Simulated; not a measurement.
# Ag2F8Au2, PBE: a self-consistent calculation at fixed positions

Program: an electronic-structure code (development build), plane waves with its own PAW datasets. The cell is a slab in vacuum. It was generated, and needn't be a real material.

## Input

Lengths are in Å, energies in eV and positions fractional. Keys for the starting density, mixing and convergence are left out.

```yaml
crystal:
  lattice:
    - [5.697967, 0.0, 0.0]
    - [0.079903, 5.721027, 0.0]
    - [0.0, 0.0, 17.244175]
  atoms:
    - { symbol: Ag, position: [0.314029, 0.322101, 0.040264] }
    - { symbol: Ag, position: [0.816118, 0.821372, 0.040387] }
    - { symbol: F, position: [0.968282, 0.486805, 0.271328] }
    - { symbol: F, position: [0.476721, 0.646746, 0.27386] }
    - { symbol: F, position: [0.635882, 0.15047, 0.272713] }
    - { symbol: F, position: [0.126508, 0.983748, 0.271445] }
    - { symbol: F, position: [0.141952, 0.989917, 0.122001] }
    - { symbol: F, position: [0.638937, 0.147649, 0.124116] }
    - { symbol: F, position: [0.477545, 0.644463, 0.123201] }
    - { symbol: F, position: [0.983847, 0.502008, 0.122874] }
    - { symbol: Au, position: [0.799804, 0.320371, 0.193149] }
    - { symbol: Au, position: [0.307025, 0.823218, 0.19959] }
kpoints:
  mp_grid: { grid: [3, 3, 1], shift: [0.5, 0.5, 0.0] }
magnetization:
  spin_polarized: false
scf:
  occupations: { method: fermi_dirac }
  lower_state_search: "off"
hamiltonian:
  pseudopotentials: { kind: paw }
  xc: pbe
basis:
  ecutwfc: 420
```

## Result

- Free energy: -47933.5833 eV per cell, -3994.4653 eV per atom (its zero depends on the PAW datasets)
- Energy extrapolated to zero smearing: -47933.5047 eV per cell
- Valence electrons: 132
- k-points at the start of the run: 5
- Spin: not polarised

Electrons near each atom are the smooth valence density's integral over a sphere (radii in Å: Ag 1.40, F 0.96, Au 1.40). The spheres may overlap, only waves up to 11 Å⁻¹ are summed, and the values aren't ionic charges.

| Atom | Electrons |
|---|---|
| Ag 1 | 17.69 |
| Ag 2 | 17.69 |
| F 3 | 6.64 |
| F 4 | 6.65 |
| F 5 | 6.63 |
| F 6 | 6.68 |
| F 7 | 6.73 |
| F 8 | 6.79 |
| F 9 | 6.71 |
| F 10 | 6.70 |
| Au 11 | 18.54 |
| Au 12 | 18.53 |

Long-wave Fourier components of the smooth valence density, as the integral over the cell of the density times exp(-iG·r), in electrons:

| h k l | d, Å | Re | Im |
|---|---|---|---|
| 0 0 1 | 17.244 | 64.2 | -91.8 |
| 0 0 2 | 8.622 | -22.0 | -58.9 |
| 0 0 3 | 5.748 | -10.3 | -1.26 |
| 0 1 0 | 5.721 | -0.10 | 0.37 |
| 1 0 0 | 5.697 | -0.32 | 0.43 |
| 0 1 1 | 5.430 | 0.11 | -0.33 |
| 0 1 -1 | 5.430 | -0.67 | -0.18 |
| 1 0 1 | 5.410 | 0.70 | 0.66 |
| 1 0 -1 | 5.410 | -0.16 | -0.34 |
| 0 1 2 | 4.767 | -0.99 | -0.18 |
| 0 1 -2 | 4.767 | 0.12 | -0.82 |
| 1 0 2 | 4.753 | 1.24 | -0.39 |
| 1 0 -2 | 4.753 | 0.28 | -0.11 |
| 0 0 4 | 4.311 | 18.7 | -12.4 |

This state isn't known to be the ground state.
